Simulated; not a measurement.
# La4Co2AuGe4, PBE with spin-orbit coupling: a self-consistent calculation at fixed positions

Program: an electronic-structure code (development build), plane waves with its own PAW datasets. The cell is a known structure type with other elements put in, then strained and with its atoms displaced. It was generated, and needn't be a real material.

## Input

Lengths are in Å, energies in eV and positions fractional. Keys for the starting density, mixing and convergence are left out.

```yaml
crystal:
  lattice:
    - [-0.123169, 4.288945, 0.124512]
    - [8.052649, -2.370795, -0.309142]
    - [2.407893, -0.260915, -7.173974]
  atoms:
    - { symbol: La, position: [0.346219, 0.682119, 0.94321] }
    - { symbol: La, position: [0.652784, 0.311209, 0.060615] }
    - { symbol: La, position: [0.59288, 0.169194, 0.620744] }
    - { symbol: La, position: [0.434968, 0.82358, 0.365244] }
    - { symbol: Co, position: [0.229295, 0.44013, 0.372895] }
    - { symbol: Co, position: [0.777465, 0.556211, 0.635409] }
    - { symbol: Au, position: [0.005871, 0.993791, 0.999246] }
    - { symbol: Ge, position: [0.078205, 0.13323, 0.336625] }
    - { symbol: Ge, position: [0.919926, 0.869693, 0.651319] }
    - { symbol: Ge, position: [0.217396, 0.425682, 0.717378] }
    - { symbol: Ge, position: [0.798375, 0.578889, 0.280775] }
kpoints:
  mp_grid: { grid: [5, 3, 3], shift: [0.5, 0.5, 0.5] }
magnetization:
  noncollinear: true
  spin_orbit: true
scf:
  occupations: { method: fermi_dirac, width: 0.0415 }
hamiltonian:
  pseudopotentials: { kind: paw_fr }
  xc: pbe
basis:
  ecutwfc: 420
```

## Result

- Free energy: -65648.5117 eV per cell, -5968.0465 eV per atom (its zero depends on the PAW datasets)
- Energy extrapolated to zero smearing: -65648.4849 eV per cell
- Valence electrons: 153
- k-points at the start of the run: 23
- Spin: spinor wavefunctions, with every site's spin moment under 0.01 μB

Electrons near each atom are the smooth valence density's integral over a sphere (radii in Å: La 1.40, Co 1.39, Au 1.40, Ge 1.40). The spheres may overlap, only waves up to 11 Å⁻¹ are summed, and the values aren't ionic charges.

| Atom | Electrons |
|---|---|
| La 1 | 8.29 |
| La 2 | 8.29 |
| La 3 | 8.26 |
| La 4 | 8.28 |
| Co 5 | 16.72 |
| Co 6 | 16.71 |
| Au 7 | 17.77 |
| Ge 8 | 13.11 |
| Ge 9 | 13.08 |
| Ge 10 | 13.12 |
| Ge 11 | 13.10 |

Long-wave Fourier components of the smooth valence density, as its integral over the cell times exp(-iG·r), in electrons:

| h k l | d, Å | Re | Im |
|---|---|---|---|
| 0 1 0 | 7.494 | -16.8 | 0.54 |
| 0 0 1 | 7.088 | -19.6 | -0.67 |
| 0 1 1 | 6.362 | 12.9 | -0.05 |
| 0 1 -1 | 4.441 | 27.4 | 1.62 |
| 1 -1 0 | 4.154 | 30.4 | 0.10 |
| 1 0 0 | 4.077 | 26.6 | 0.13 |
| 0 2 1 | 3.918 | -17.1 | 2.21 |
| 1 -1 -1 | 3.841 | -7.75 | -1.72 |
| 0 2 0 | 3.747 | 31.2 | 0.61 |
| 0 1 2 | 3.742 | 28.6 | -0.35 |
| 1 0 1 | 3.600 | -8.47 | -1.12 |
| 0 0 2 | 3.544 | -9.56 | -0.83 |
| 1 0 -1 | 3.471 | 8.65 | -0.64 |
| 1 -1 1 | 3.372 | 4.20 | -1.89 |

This state isn't known to be the ground state.
